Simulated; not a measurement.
# LiCoO2, r2SCAN: a self-consistent calculation at fixed positions

Program: an electronic-structure code (development build), plane waves with its own PAW datasets. The cell is strained, with displaced atoms. It was generated, and needn't be a real material.

## Input

Lengths are in Å, energies in eV and positions fractional. Keys for the starting density, mixing and convergence are left out.

```yaml
crystal:
  lattice:
    - [1.419094, 2.468416, -0.004151]
    - [-1.42873, 2.47398, 0.003191]
    - [-0.009005, -1.648388, 4.755004]
  atoms:
    - { symbol: Li, position: [0.047434, 0.946606, 0.982853] }
    - { symbol: Co, position: [0.444956, 0.518262, 0.49489] }
    - { symbol: O, position: [0.153549, 0.261726, 0.723147] }
    - { symbol: O, position: [0.778809, 0.665848, 0.301822] }
kpoints:
  mp_grid: { grid: [7, 7, 4], shift: [0.0, 0.0, 0.5] }
magnetization:
  spin_polarized: false
scf:
  occupations: { method: cold, width: 0.0439 }
  lower_state_search: "off"
hamiltonian:
  pseudopotentials: { kind: paw }
  xc: r2scan
basis:
  ecutwfc: 500
```

## Result

- Free energy: -6474.8730 eV per cell, -1618.7183 eV per atom (its zero depends on the PAW datasets)
- Energy extrapolated to zero smearing: -6474.8730 eV per cell
- Valence electrons: 32
- k-points at the start of the run: 98
- Spin: not polarised

Electrons near each atom are the smooth valence density's integral over a sphere (radii in Å: Li 1.40, Co 1.39, O 0.95). The spheres may overlap, only waves up to 11 Å⁻¹ are summed, and the values aren't ionic charges.

| Atom | Electrons |
|---|---|
| Li 1 | 3.40 |
| Co 2 | 18.02 |
| O 3 | 5.76 |
| O 4 | 5.83 |

Long-wave Fourier components of the smooth valence density, as its integral over the cell times exp(-iG·r), in electrons:

| h k l | d, Å | Re | Im |
|---|---|---|---|
| 0 0 1 | 4.755 | -15.0 | 0.01 |
| 0 1 0 | 2.437 | -11.7 | 1.30 |
| 1 1 -1 | 2.435 | -8.19 | -1.76 |
| 1 0 0 | 2.425 | -5.97 | -3.64 |
| 0 0 2 | 2.377 | 5.98 | 2.09 |
| 1 1 0 | 2.335 | 5.55 | -0.61 |
| 0 1 -1 | 2.332 | 6.26 | -3.12 |
| 1 0 -1 | 2.332 | 4.83 | 0.59 |
| 0 1 1 | 2.035 | 17.2 | 0.74 |
| 1 1 -2 | 2.031 | 15.8 | 4.54 |
| 1 0 1 | 2.022 | 15.4 | 3.94 |
| 1 0 -2 | 1.869 | -6.97 | -3.06 |
| 1 1 1 | 1.867 | -5.64 | -1.49 |
| 0 1 -2 | 1.864 | -3.80 | 3.24 |

This state isn't known to be the ground state.
